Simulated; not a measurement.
# ClMn, a composed functional: a self-consistent calculation at fixed positions

Program: an electronic-structure code (development build), plane waves with its own PAW datasets. The cell is a known structure type with other elements put in, at an estimated volume. It was generated, and needn't be a real material.

## Input

Lengths are in Å, energies in eV and positions fractional. Keys for the starting density, mixing and convergence are left out.

```yaml
crystal:
  lattice:
    - [0.0, 2.64035297, 2.64035297]
    - [2.64035297, 0.0, 2.64035297]
    - [2.64035297, 2.64035297, 0.0]
  atoms:
    - { symbol: Cl, position: [0.5, 0.5, 0.5] }
    - { symbol: Mn, position: [0.0, 0.0, 0.0], spin: 3.15 }
  symmetry: { detect: false, time_reversal: true }
kpoints:
  mp_grid: { grid: [4, 4, 4], shift: [0, 0, 0] }
magnetization:
  spin_polarized: true
scf:
  occupations: { method: fermi_dirac }
hamiltonian:
  pseudopotentials: { kind: paw }
  xc: { preset: r2scan0, exx: 0.139 }
basis:
  ecutwfc: 500
```

## Result

The hybrid ran on the mesh above. Its free energy and density were then corrected to a 6×6×6 mesh, by adding the change that an r2SCAN run showed between the two meshes.

- Free energy: -4987.2769 eV per cell, -2493.6385 eV per atom (its zero depends on the PAW datasets)
- Valence electrons: 22
- k-points at the start of the run: 36
- Spin: collinear
- Total spin moment of the cell: about 4.4 μB

Electrons near each atom are the smooth valence density's integral over a sphere (radii in Å: Cl 1.28, Mn 1.40). The spheres may overlap, only waves up to 11 Å⁻¹ are summed, and the values aren't ionic charges. The spin moments are the program's own, from other spheres that don't overlap.

| Atom | Electrons | Spin moment, μB |
|---|---|---|
| Cl 1 | 6.33 | 0.09 |
| Mn 2 | 13.95 | 4.09 |

Long-wave Fourier components of the smooth valence density, as its integral over the cell times exp(-iG·r), in electrons:

| h k l | d, Å | Re | Im |
|---|---|---|---|
| 0 0 1 | 3.049 | 6.96 | 0.00 |
| 0 1 0 | 3.049 | 6.90 | 0.00 |
| 1 0 0 | 3.049 | 6.96 | 0.00 |
| 1 1 1 | 3.049 | 6.96 | 0.00 |
| 0 1 1 | 2.640 | 12.4 | 0.00 |
| 1 0 1 | 2.640 | 12.4 | 0.00 |
| 1 1 0 | 2.640 | 12.4 | 0.00 |
| 0 1 -1 | 1.867 | 8.15 | 0.00 |
| 1 0 -1 | 1.867 | 8.27 | 0.00 |
| 1 1 2 | 1.867 | 8.27 | 0.00 |
| 1 2 1 | 1.867 | 8.15 | 0.00 |
| 1 -1 0 | 1.867 | 8.15 | 0.00 |
| 2 1 1 | 1.867 | 8.27 | 0.00 |
| 0 1 2 | 1.592 | 5.53 | 0.00 |

This state isn't known to be the ground state.
